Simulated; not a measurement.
# Mg12S11N, PBE: a self-consistent calculation at fixed positions

Program: an electronic-structure code (development build), plane waves with its own PAW datasets. The cell is a crystal's, with a point defect. It was generated, and needn't be a real material.

## Input

Lengths are in Å, energies in eV and positions fractional. Keys for the starting density, mixing and convergence are left out.

```yaml
crystal:
  lattice:
    - [0.0, 5.18332929, 5.18332929]
    - [5.18332929, 0.0, 5.18332929]
    - [7.77499393, 7.77499393, 0.0]
  atoms:
    - { symbol: Mg, position: [0.0, 0.0, 0.0] }
    - { symbol: Mg, position: [0.0, 0.0, 0.333333333] }
    - { symbol: Mg, position: [0.0, 0.0, 0.666666667] }
    - { symbol: Mg, position: [0.0, 0.5, 0.0] }
    - { symbol: Mg, position: [0.0, 0.5, 0.333333333] }
    - { symbol: Mg, position: [0.0, 0.5, 0.666666667] }
    - { symbol: Mg, position: [0.5, 0.0, 0.0] }
    - { symbol: Mg, position: [0.5, 0.0, 0.333333333] }
    - { symbol: Mg, position: [0.5, 0.0, 0.666666667] }
    - { symbol: Mg, position: [0.5, 0.5, 0.0] }
    - { symbol: Mg, position: [0.5, 0.5, 0.333333333] }
    - { symbol: Mg, position: [0.5, 0.5, 0.666666667] }
    - { symbol: S, position: [0.25, 0.25, 0.166666667] }
    - { symbol: S, position: [0.25, 0.25, 0.5] }
    - { symbol: S, position: [0.25, 0.25, 0.833333333] }
    - { symbol: S, position: [0.25, 0.75, 0.166666667] }
    - { symbol: S, position: [0.25, 0.75, 0.5] }
    - { symbol: S, position: [0.25, 0.75, 0.833333333] }
    - { symbol: S, position: [0.75, 0.25, 0.166666667] }
    - { symbol: S, position: [0.75, 0.25, 0.5] }
    - { symbol: S, position: [0.75, 0.25, 0.833333333] }
    - { symbol: S, position: [0.75, 0.75, 0.166666667] }
    - { symbol: S, position: [0.75, 0.75, 0.5] }
    - { symbol: "N", position: [0.75, 0.75, 0.833333333], spin: 1.0 }
kpoints:
  mp_grid: { grid: [3, 3, 2], shift: [0.5, 0.5, 0.0] }
magnetization:
  spin_polarized: true
scf:
  occupations: { method: fermi_dirac, width: 0.0138 }
hamiltonian:
  pseudopotentials: { kind: paw }
  xc: pbe
basis:
  ecutwfc: 420
```

## Result

- Free energy: -33422.4681 eV per cell, -1392.6028 eV per atom (its zero depends on the PAW datasets)
- Energy extrapolated to zero smearing: -33422.4662 eV per cell
- Valence electrons: 191
- k-points at the start of the run: 8
- Spin: collinear
- Total spin moment of the cell: about 1.0 μB

Electrons near each atom are the smooth valence density's integral over a sphere (radii in Å: Mg 1.40, S 1.32, N 1.02). The spheres may overlap, only waves up to 11 Å⁻¹ are summed, and the values aren't ionic charges. The spin moments are the program's own, from other spheres that don't overlap.

| Atom | Electrons | Spin moment, μB |
|---|---|---|
| Mg 1 | 8.98 | 0.00 |
| Mg 2 | 8.98 | 0.00 |
| Mg 3 | 8.92 | 0.00 |
| Mg 4 | 8.92 | 0.00 |
| Mg 5 | 8.98 | 0.00 |
| Mg 6 | 8.92 | 0.00 |
| Mg 7 | 8.92 | 0.00 |
| Mg 8 | 8.98 | 0.00 |
| Mg 9 | 8.92 | 0.00 |
| Mg 10 | 8.92 | 0.00 |
| Mg 11 | 8.98 | 0.00 |
| Mg 12 | 8.98 | 0.00 |
| S 13 | 5.49 | 0.00 |
| S 14 | 5.49 | 0.00 |
| S 15 | 5.48 | 0.03 |
| S 16 | 5.49 | 0.00 |
| S 17 | 5.49 | 0.00 |
| S 18 | 5.48 | 0.03 |
| S 19 | 5.49 | 0.00 |
| S 20 | 5.49 | 0.00 |
| S 21 | 5.48 | 0.03 |
| S 22 | 5.49 | 0.01 |
| S 23 | 5.49 | 0.01 |
| N 24 | 4.46 | 0.74 |

Long-wave Fourier components of the smooth valence density, as its integral over the cell times exp(-iG·r), in electrons:

| h k l | d, Å | Re | Im |
|---|---|---|---|
| 0 0 1 | 8.978 | -0.34 | -0.59 |
| 1 1 1 | 6.348 | 0.17 | 0.29 |
| 1 0 0 | 5.985 | 0.00 | -0.30 |
| 0 1 0 | 5.985 | 0.00 | -0.30 |
| 0 1 1 | 5.985 | 0.25 | -0.14 |
| 1 0 1 | 5.985 | 0.25 | -0.14 |
| 1 1 0 | 5.183 | 0.13 | 0.00 |
| 1 1 2 | 5.183 | -0.04 | 0.08 |
| 0 1 -1 | 4.355 | 0.10 | 0.06 |
| 1 0 -1 | 4.355 | 0.10 | 0.06 |
| 1 0 2 | 4.355 | -0.11 | -0.07 |
| 0 1 2 | 4.355 | -0.11 | -0.07 |
| 1 -1 0 | 3.665 | 0.41 | 0.00 |
| 1 1 -1 | 3.665 | -0.18 | 0.32 |

This state isn't known to be the ground state.
